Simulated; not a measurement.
# K2Gd2S4, r2SCAN: a self-consistent calculation at fixed positions

Program: an electronic-structure code (development build), plane waves with its own PAW datasets. The cell is a known structure type with other elements put in, at an estimated volume. It was generated, and needn't be a real material.

## Input

Lengths are in Å, energies in eV and positions fractional. Keys for the starting density, mixing and convergence are left out.

```yaml
crystal:
  lattice:
    - [4.06294307, 0.0, 0.0]
    - [-2.03147153, 3.51861716, 0.0]
    - [-4.06294307, 2.34574477, 14.62832127]
  atoms:
    - { symbol: K, position: [0.0, 0.0, 0.0], spin: 0.0 }
    - { symbol: K, position: [0.0, 0.0, 0.5], spin: 0.0 }
    - { symbol: Gd, position: [0.5, 0.5, 0.25], spin: 7.0 }
    - { symbol: Gd, position: [0.5, 0.5, 0.75], spin: -7.0 }
    - { symbol: S, position: [0.23463, 0.76537, 0.351945], spin: 0.0 }
    - { symbol: S, position: [0.23463, 0.76537, 0.851945], spin: 0.0 }
    - { symbol: S, position: [0.76537, 0.23463, 0.148055], spin: 0.0 }
    - { symbol: S, position: [0.76537, 0.23463, 0.648055], spin: 0.0 }
kpoints:
  mp_grid: { grid: [5, 5, 2], shift: [0.0, 0.0, 0.0] }
magnetization:
  spin_polarized: true
scf:
  occupations: { method: fermi_dirac, width: 0.0609 }
hamiltonian:
  pseudopotentials: { kind: paw }
  xc: r2scan
basis:
  ecutwfc: 500
```

## Result

- Free energy: -25417.8549 eV per cell, -3177.2319 eV per atom (its zero depends on the PAW datasets)
- Energy extrapolated to zero smearing: -25417.8549 eV per cell
- Valence electrons: 78
- k-points at the start of the run: 18
- Spin: collinear
- Total spin moment of the cell: about 0.0 μB

Electrons near each atom are the smooth valence density's integral over a sphere (radii in Å: K 1.40, Gd 1.40, S 1.32). The spheres may overlap, only waves up to 11 Å⁻¹ are summed, and the values aren't ionic charges. The spin moments are the program's own, from other spheres that don't overlap.

| Atom | Electrons | Spin moment, μB |
|---|---|---|
| K 1 | 7.86 | 0.00 |
| K 2 | 7.86 | 0.00 |
| Gd 3 | 15.63 | 6.97 |
| Gd 4 | 15.63 | -6.97 |
| S 5 | 5.42 | -0.03 |
| S 6 | 5.42 | 0.03 |
| S 7 | 5.42 | -0.03 |
| S 8 | 5.42 | 0.03 |

Long-wave Fourier components of the smooth valence density, as its integral over the cell times exp(-iG·r), in electrons:

| h k l | d, Å | Re | Im |
|---|---|---|---|
| 0 0 2 | 7.314 | -22.3 | 0.00 |
| 0 0 4 | 3.657 | 23.7 | 0.00 |
| 0 1 0 | 3.474 | -10.4 | 0.00 |
| 1 -1 -2 | 3.474 | -10.4 | 0.00 |
| 1 0 0 | 3.474 | -10.4 | 0.00 |
| 1 0 -2 | 3.350 | 21.1 | 0.00 |
| 0 1 2 | 3.350 | 21.1 | 0.00 |
| 1 -1 0 | 3.350 | 21.1 | 0.00 |
| 0 1 -2 | 2.962 | 40.4 | 0.00 |
| 1 -1 -4 | 2.962 | 40.4 | 0.00 |
| 1 0 2 | 2.962 | 40.4 | 0.00 |
| 1 0 -4 | 2.745 | -5.67 | 0.00 |
| 0 1 4 | 2.745 | -5.67 | 0.00 |
| 1 -1 2 | 2.745 | -5.67 | 0.00 |

This state isn't known to be the ground state.
